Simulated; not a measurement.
# C5ONH9, a composed functional: a self-consistent calculation at fixed positions

Program: an electronic-structure code (development build), plane waves with its own PAW datasets. The system is an isolated atom, molecule or cluster in a periodic box.

## Input

Lengths are in Å, energies in eV and positions fractional. Keys for the starting density, mixing and convergence are left out.

```yaml
crystal:
  lattice:
    - [14.411308, 0.0, 0.0]
    - [0.0, 14.502009, 0.0]
    - [0.0, 0.0, 11.906562]
  atoms:
    - { symbol: C, position: [0.409216031, 0.568109337, 0.563151573] }
    - { symbol: O, position: [0.498562424, 0.54006366, 0.52019211] }
    - { symbol: C, position: [0.373739016, 0.647946707, 0.536021458] }
    - { symbol: C, position: [0.480801259, 0.479448706, 0.427601169] }
    - { symbol: "N", position: [0.570867547, 0.443840915, 0.383682772] }
    - { symbol: C, position: [0.621210919, 0.390134228, 0.432203185] }
    - { symbol: C, position: [0.599900118, 0.358212444, 0.549529448] }
    - { symbol: H, position: [0.381716097, 0.52332979, 0.626120209] }
    - { symbol: H, position: [0.308897908, 0.669254591, 0.561928938] }
    - { symbol: H, position: [0.412593013, 0.693034058, 0.46996983] }
    - { symbol: H, position: [0.438706989, 0.423208655, 0.457727403] }
    - { symbol: H, position: [0.438952965, 0.511164696, 0.373879791] }
    - { symbol: H, position: [0.691102092, 0.369938155, 0.394769196] }
    - { symbol: H, position: [0.609603374, 0.415966705, 0.615917641] }
    - { symbol: H, position: [0.528353624, 0.329788279, 0.555437961] }
    - { symbol: H, position: [0.651815541, 0.306965942, 0.572740411] }
kpoints:
  mp_grid: { grid: [1, 1, 1], shift: [0.0, 0.0, 0.0] }
magnetization:
  spin_polarized: false
scf:
  occupations: { method: fermi_dirac, width: 0.0288 }
  lower_state_search: "off"
hamiltonian:
  pseudopotentials: { kind: paw }
  xc: { exchange: r2scan, correlation: pbesol }
basis:
  ecutwfc: 500
```

## Result

- Free energy: -2361.5620 eV per cell, -147.5976 eV per atom (its zero depends on the PAW datasets)
- Energy extrapolated to zero smearing: -2361.5620 eV per cell
- Valence electrons: 40
- k-points at the start of the run: 1
- Spin: not polarised

Electrons near each atom are the smooth valence density's integral over a sphere (radii in Å: C 1.06, O 0.95, N 1.02, H 0.66). The spheres may overlap, only waves up to 11 Å⁻¹ are summed, and the values aren't ionic charges.

| Atom | Electrons |
|---|---|
| C 1 | 4.76 |
| O 2 | 5.96 |
| C 3 | 4.64 |
| C 4 | 4.90 |
| N 5 | 5.55 |
| C 6 | 4.99 |
| C 7 | 4.60 |
| H 8 | 0.91 |
| H 9 | 0.95 |
| H 10 | 0.78 |
| H 11 | 0.93 |
| H 12 | 1.04 |
| H 13 | 0.83 |
| H 14 | 0.79 |
| H 15 | 0.85 |
| H 16 | 0.89 |

Long-wave Fourier components of the smooth valence density, as its integral over the cell times exp(-iG·r), in electrons:

| h k l | d, Å | Re | Im |
|---|---|---|---|
| 0 1 0 | 14.502 | -31.6 | -2.86 |
| 1 0 0 | 14.411 | -32.7 | 1.50 |
| 0 0 1 | 11.907 | -34.8 | -1.60 |
| 1 1 0 | 10.222 | 36.6 | 1.25 |
| 1 -1 0 | 10.222 | 16.4 | -3.38 |
| 0 1 1 | 9.202 | 24.6 | 4.19 |
| 0 1 -1 | 9.202 | 29.9 | -0.48 |
| 1 0 1 | 9.179 | 31.6 | 0.99 |
| 1 0 -1 | 9.179 | 25.4 | -2.51 |
| 1 1 1 | 7.756 | -32.6 | -2.60 |
| 1 1 -1 | 7.756 | -31.0 | 0.59 |
| 1 -1 1 | 7.756 | -18.7 | -0.90 |
| 1 -1 -1 | 7.756 | -9.50 | 4.98 |
| 0 2 0 | 7.251 | 13.7 | 4.05 |

This state isn't known to be the ground state.
